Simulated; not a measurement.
# CeIn5Co, PBE: a self-consistent calculation at fixed positions

Program: an electronic-structure code (development build), plane waves with its own PAW datasets. The cell is strained, with displaced atoms. It was generated, and needn't be a real material.

## Input

Lengths are in Å, energies in eV and positions fractional. Keys for the starting density, mixing and convergence are left out.

```yaml
crystal:
  lattice:
    - [4.652642, 0.022684, 0.091284]
    - [0.022684, 4.531794, -0.016651]
    - [0.149593, -0.027288, 7.651685]
  atoms:
    - { symbol: Ce, position: [0.960332, 0.980849, 0.041577] }
    - { symbol: In, position: [0.013511, 0.461404, 0.312745] }
    - { symbol: In, position: [0.513371, 0.016147, 0.287416] }
    - { symbol: In, position: [0.994796, 0.47507, 0.642905] }
    - { symbol: In, position: [0.471315, 0.937263, 0.674393] }
    - { symbol: Co, position: [0.057541, 0.957364, 0.521942] }
    - { symbol: In, position: [0.469793, 0.53989, 0.027232] }
kpoints:
  mp_grid: { grid: [4, 4, 3], shift: [0.0, 0.5, 0.5] }
magnetization:
  spin_polarized: false
scf:
  occupations: { method: fermi_dirac }
  lower_state_search: "off"
hamiltonian:
  pseudopotentials: { kind: paw }
  xc: pbe
basis:
  ecutwfc: 420
```

## Result

- Free energy: -39690.3430 eV per cell, -5670.0490 eV per atom (its zero depends on the PAW datasets)
- Energy extrapolated to zero smearing: -39690.2033 eV per cell
- Valence electrons: 94
- k-points at the start of the run: 24
- Spin: not polarised

Electrons near each atom are the smooth valence density's integral over a sphere (radii in Å: Ce 1.40, In 1.40, Co 1.39). The spheres may overlap, only waves up to 11 Å⁻¹ are summed, and the values aren't ionic charges.

| Atom | Electrons |
|---|---|
| Ce 1 | 9.47 |
| In 2 | 11.67 |
| In 3 | 11.64 |
| In 4 | 11.69 |
| In 5 | 11.56 |
| Co 6 | 16.90 |
| In 7 | 11.55 |

Long-wave Fourier components of the smooth valence density, as its integral over the cell times exp(-iG·r), in electrons:

| h k l | d, Å | Re | Im |
|---|---|---|---|
| 0 0 1 | 7.647 | -14.6 | -5.07 |
| 1 0 0 | 4.650 | 11.8 | -6.73 |
| 0 1 0 | 4.532 | 11.9 | 6.21 |
| 1 0 1 | 4.044 | -16.9 | 6.94 |
| 0 1 -1 | 3.911 | -8.13 | -1.85 |
| 1 0 -1 | 3.906 | -21.0 | 4.31 |
| 0 1 1 | 3.886 | -17.9 | 1.10 |
| 0 0 2 | 3.824 | 5.88 | -15.8 |
| 1 1 0 | 3.262 | -4.74 | -5.56 |
| 1 -1 0 | 3.229 | -8.63 | 1.51 |
| 1 1 1 | 3.025 | 16.8 | 7.31 |
| 1 0 2 | 3.012 | 10.4 | -6.57 |
| 1 -1 1 | 3.010 | 15.3 | 9.59 |
| 1 1 -1 | 2.977 | 5.44 | 3.15 |

This state isn't known to be the ground state.
